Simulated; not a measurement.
# KSi3Se7, r2SCAN: a self-consistent calculation at fixed positions

Program: an electronic-structure code (development build), plane waves with its own PAW datasets. The cell is a known structure type with other elements put in, at an estimated volume, with no exact symmetry. It was generated, and needn't be a real material.

## Input

Lengths are in Å, energies in eV and positions fractional. Keys for the starting density, mixing and convergence are left out.

```yaml
crystal:
  lattice:
    - [-0.12160773, 5.2607808, 0.03951605]
    - [5.59636282, -2.72838373, 4.22697881]
    - [5.78182639, 2.46754636, -4.62831421]
  atoms:
    - { symbol: K, position: [0.991676, 0.995423, 0.99773] }
    - { symbol: Si, position: [0.394948, 0.626079, 0.845926] }
    - { symbol: Si, position: [0.380879, 0.130495, 0.390465] }
    - { symbol: Si, position: [0.094441, 0.593716, 0.412216] }
    - { symbol: Se, position: [0.705178, 0.804704, 0.389406] }
    - { symbol: Se, position: [0.701533, 0.604191, 0.200122] }
    - { symbol: Se, position: [0.038572, 0.271984, 0.191134] }
    - { symbol: Se, position: [0.050476, 0.814241, 0.723845] }
    - { symbol: Se, position: [0.486373, 0.293051, 0.719185] }
    - { symbol: Se, position: [0.080718, 0.290216, 0.710581] }
    - { symbol: Se, position: [0.434181, 0.940229, 0.058592] }
kpoints:
  mp_grid: { grid: [4, 3, 3], shift: [0.5, 0.0, 0.0] }
magnetization:
  spin_polarized: false
scf:
  occupations: { method: gaussian, width: 0.1035 }
  lower_state_search: "off"
hamiltonian:
  pseudopotentials: { kind: paw }
  xc: r2scan
basis:
  ecutwfc: 500
```

## Result

- Free energy: -41799.8312 eV per cell, -3799.9847 eV per atom (its zero depends on the PAW datasets)
- Energy extrapolated to zero smearing: -41799.8073 eV per cell
- Valence electrons: 133
- k-points at the start of the run: 18
- Spin: not polarised

Electrons near each atom are the smooth valence density's integral over a sphere (radii in Å: K 1.40, Si 1.40, Se 1.40). The spheres may overlap, only waves up to 11 Å⁻¹ are summed, and the values aren't ionic charges.

| Atom | Electrons |
|---|---|
| K 1 | 8.32 |
| Si 2 | 2.55 |
| Si 3 | 2.53 |
| Si 4 | 2.58 |
| Se 5 | 15.04 |
| Se 6 | 15.02 |
| Se 7 | 14.79 |
| Se 8 | 14.83 |
| Se 9 | 15.16 |
| Se 10 | 15.17 |
| Se 11 | 14.90 |

Long-wave Fourier components of the smooth valence density, as its integral over the cell times exp(-iG·r), in electrons:

| h k l | d, Å | Re | Im |
|---|---|---|---|
| 0 0 1 | 7.240 | 8.23 | -0.14 |
| 0 1 0 | 6.769 | 8.44 | 0.57 |
| 0 1 1 | 5.674 | 29.3 | -0.79 |
| 1 -1 0 | 4.854 | 24.1 | 0.18 |
| 1 0 1 | 4.689 | 24.5 | 0.21 |
| 1 0 0 | 4.548 | 9.43 | 1.49 |
| 1 -1 1 | 4.499 | 9.62 | -2.98 |
| 0 1 -1 | 4.439 | -5.10 | -4.20 |
| 1 -1 -1 | 3.686 | -28.5 | 3.15 |
| 0 0 2 | 3.620 | -34.4 | -21.5 |
| 0 1 2 | 3.570 | 6.24 | 21.8 |
| 1 -2 0 | 3.531 | -29.4 | -3.60 |
| 1 0 2 | 3.519 | -28.5 | -5.51 |
| 1 1 1 | 3.426 | -27.7 | 4.53 |

This state isn't known to be the ground state.
